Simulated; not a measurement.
# Hf2W4, PBE: a self-consistent calculation at fixed positions

Program: an electronic-structure code (development build), plane waves with its own PAW datasets. The cell is strained, with displaced atoms. It was generated, and needn't be a real material.

## Input

Lengths are in Å, energies in eV and positions fractional. Keys for the starting density, mixing and convergence are left out.

```yaml
crystal:
  lattice:
    - [-0.00196, 3.846569, 3.852923]
    - [3.848613, -0.002203, 3.853166]
    - [3.850069, 3.848269, -0.00366]
  atoms:
    - { symbol: Hf, position: [0.99448, 0.997085, 0.00216] }
    - { symbol: Hf, position: [0.257542, 0.245778, 0.243145] }
    - { symbol: W, position: [0.62004, 0.618051, 0.636822] }
    - { symbol: W, position: [0.114208, 0.636316, 0.619382] }
    - { symbol: W, position: [0.62114, 0.626598, 0.123073] }
    - { symbol: W, position: [0.625411, 0.111266, 0.619061] }
kpoints:
  mp_grid: { grid: [4, 4, 4], shift: [0.0, 0.0, 0.5] }
magnetization:
  spin_polarized: false
scf:
  occupations: { method: cold, width: 0.0305 }
hamiltonian:
  pseudopotentials: { kind: paw }
  xc: pbe
basis:
  ecutwfc: 420
```

## Result

- Free energy: -72982.7651 eV per cell, -12163.7942 eV per atom (its zero depends on the PAW datasets)
- Energy extrapolated to zero smearing: -72982.7652 eV per cell
- Valence electrons: 108
- k-points at the start of the run: 32
- Spin: not polarised

Electrons near each atom are the smooth valence density's integral over a sphere (radii in Å: Hf 1.40, W 1.40). The spheres may overlap, only waves up to 11 Å⁻¹ are summed, and the values aren't ionic charges.

| Atom | Electrons |
|---|---|
| Hf 1 | 23.86 |
| Hf 2 | 23.85 |
| W 3 | 12.58 |
| W 4 | 12.58 |
| W 5 | 12.57 |
| W 6 | 12.59 |

Long-wave Fourier components of the smooth valence density, as its integral over the cell times exp(-iG·r), in electrons:

| h k l | d, Å | Re | Im |
|---|---|---|---|
| 0 0 1 | 4.450 | 7.75 | -6.91 |
| 0 1 0 | 4.447 | 8.16 | -5.39 |
| 1 0 0 | 4.447 | 5.77 | -5.81 |
| 1 1 1 | 4.444 | 7.57 | 6.28 |
| 1 1 0 | 3.855 | 0.06 | 1.48 |
| 0 1 1 | 3.850 | -1.76 | -1.36 |
| 1 0 1 | 3.849 | -1.40 | 0.46 |
| 1 0 -1 | 2.725 | 32.3 | -0.56 |
| 0 1 -1 | 2.725 | 32.3 | 0.13 |
| 1 2 1 | 2.723 | 32.5 | -0.04 |
| 2 1 1 | 2.722 | 32.3 | 1.03 |
| 1 -1 0 | 2.722 | 32.4 | -1.10 |
| 1 1 2 | 2.722 | 32.3 | 3.16 |
| 1 1 -1 | 2.325 | 20.0 | -20.9 |

This state isn't known to be the ground state.
